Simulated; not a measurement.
# NaScO2, a composed functional: a self-consistent calculation at fixed positions

Program: an electronic-structure code (development build), plane waves with its own PAW datasets. The cell matches entry 1537430 of the Crystallography Open Database, at 0.997 times its volume per atom.

## Input

Lengths are in Å, energies in eV and positions fractional. Keys for the starting density, mixing and convergence are left out.

```yaml
crystal:
  lattice:
    - [3.163118, 0.0, 0.0]
    - [-1.581559, 2.739344, 0.0]
    - [0.0, -1.826226, 5.418393]
  atoms:
    - { symbol: Na, position: [0.5, 0.0, 0.5] }
    - { symbol: Sc, position: [0.0, 0.0, 0.0] }
    - { symbol: O, position: [0.262, 0.524, 0.786] }
    - { symbol: O, position: [0.738, 0.476, 0.214] }
kpoints:
  mp_grid: { grid: [5, 5, 2], shift: [0, 0, 0] }
magnetization:
  spin_polarized: false
scf:
  occupations: { method: gaussian, width: 0.197 }
hamiltonian:
  pseudopotentials: { kind: paw }
  xc:
    exchange: pbe
    correlation: pbe
    exx: [{ coeff: 0.364, omega: 0.963 }, { coeff: 0.068 }]
basis:
  ecutwfc: 420
```

## Result

The hybrid ran on the mesh above. Its free energy and density were then corrected to a 7×7×4 mesh, by adding the change that a PBE run showed between the two meshes.

- Free energy: -4763.0519 eV per cell, -1190.7630 eV per atom (its zero depends on the PAW datasets)
- Valence electrons: 32
- k-points at the start of the run: 18
- Spin: not polarised

Electrons near each atom are the smooth valence density's integral over a sphere (radii in Å: Na 1.40, Sc 1.40, O 0.95). The spheres may overlap, only waves up to 11 Å⁻¹ are summed, and the values aren't ionic charges.

| Atom | Electrons |
|---|---|
| Na 1 | 8.49 |
| Sc 2 | 9.89 |
| O 3 | 5.74 |
| O 4 | 5.74 |

Long-wave Fourier components of the smooth valence density, as its integral over the cell times exp(-iG·r), in electrons:

| h k l | d, Å | Re | Im |
|---|---|---|---|
| 0 0 1 | 5.418 | 3.40 | 0.00 |
| 0 0 2 | 2.709 | 4.48 | 0.00 |
| 0 1 -1 | 2.701 | -1.35 | 0.00 |
| 1 0 0 | 2.701 | -1.35 | 0.00 |
| 1 -1 0 | 2.701 | -1.35 | 0.00 |
| 0 1 0 | 2.596 | 3.63 | 0.00 |
| 1 0 -1 | 2.596 | 3.63 | 0.00 |
| 1 -1 1 | 2.596 | 3.63 | 0.00 |
| 0 1 -2 | 2.272 | 17.5 | 0.00 |
| 1 0 1 | 2.272 | 17.5 | 0.00 |
| 1 -1 -1 | 2.272 | 17.5 | 0.00 |
| 0 1 1 | 2.095 | -3.61 | 0.00 |
| 1 0 -2 | 2.095 | -3.61 | 0.00 |
| 1 -1 2 | 2.095 | -3.61 | 0.00 |

This state isn't known to be the ground state.
